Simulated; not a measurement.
# F4B4Cd2, a composed functional: a self-consistent calculation at fixed positions

Program: an electronic-structure code (development build), plane waves with its own PAW datasets. The cell is a known structure type with other elements put in, at an estimated volume. It was generated, and needn't be a real material.

## Input

Lengths are in Å, energies in eV and positions fractional. Keys for the starting density, mixing and convergence are left out.

```yaml
crystal:
  lattice:
    - [5.453018, 0.0, 0.0]
    - [0.0, 5.453018, 0.0]
    - [0.0, 0.0, 3.815816]
  atoms:
    - { symbol: F, position: [0.161, 0.661, 0.5] }
    - { symbol: F, position: [0.339, 0.161, 0.5] }
    - { symbol: F, position: [0.839, 0.339, 0.5] }
    - { symbol: F, position: [0.661, 0.839, 0.5] }
    - { symbol: B, position: [0.361, 0.861, 0.5] }
    - { symbol: B, position: [0.139, 0.361, 0.5] }
    - { symbol: B, position: [0.639, 0.139, 0.5] }
    - { symbol: B, position: [0.861, 0.639, 0.5] }
    - { symbol: Cd, position: [0.0, 0.0, 0.0] }
    - { symbol: Cd, position: [0.5, 0.5, 0.0] }
kpoints:
  mp_grid: { grid: [4, 4, 5], shift: [0.5, 0.5, 0.5] }
magnetization:
  spin_polarized: false
scf:
  occupations: { method: gaussian, width: 0.0813 }
  lower_state_search: "off"
hamiltonian:
  pseudopotentials: { kind: paw }
  xc: { exchange: { pbe: 0.89, slater: 0.11 }, correlation: pbe }
basis:
  ecutwfc: 420
```

## Result

- Free energy: -20282.7348 eV per cell, -2028.2735 eV per atom (its zero depends on the PAW datasets)
- Energy extrapolated to zero smearing: -20282.7243 eV per cell
- Valence electrons: 80
- k-points at the start of the run: 9
- Spin: not polarised

Electrons near each atom are the smooth valence density's integral over a sphere (radii in Å: F 0.96, B 1.15, Cd 1.40). The spheres may overlap, only waves up to 11 Å⁻¹ are summed, and the values aren't ionic charges.

| Atom | Electrons |
|---|---|
| F 1 | 6.85 |
| F 2 | 6.85 |
| F 3 | 6.85 |
| F 4 | 6.85 |
| B 5 | 3.23 |
| B 6 | 3.23 |
| B 7 | 3.23 |
| B 8 | 3.23 |
| Cd 9 | 18.77 |
| Cd 10 | 18.77 |

Long-wave Fourier components of the smooth valence density, as its integral over the cell times exp(-iG·r), in electrons:

| h k l | d, Å | Re | Im |
|---|---|---|---|
| 1 1 0 | 3.856 | 21.5 | 0.00 |
| 1 -1 0 | 3.856 | 21.5 | 0.00 |
| 0 0 1 | 3.816 | 1.36 | 0.00 |
| 0 2 0 | 2.727 | 15.6 | 0.00 |
| 2 0 0 | 2.727 | 15.6 | 0.00 |
| 1 1 1 | 2.712 | 32.1 | 0.00 |
| 1 1 -1 | 2.712 | 32.1 | 0.00 |
| 1 -1 1 | 2.712 | 32.1 | 0.00 |
| 1 -1 -1 | 2.712 | 32.1 | 0.00 |
| 1 2 0 | 2.439 | -11.5 | 0.00 |
| 1 -2 0 | 2.439 | 11.5 | 0.00 |
| 2 1 0 | 2.439 | 11.5 | 0.00 |
| 2 -1 0 | 2.439 | -11.5 | 0.00 |
| 0 2 1 | 2.218 | 28.8 | 0.00 |

This state isn't known to be the ground state.
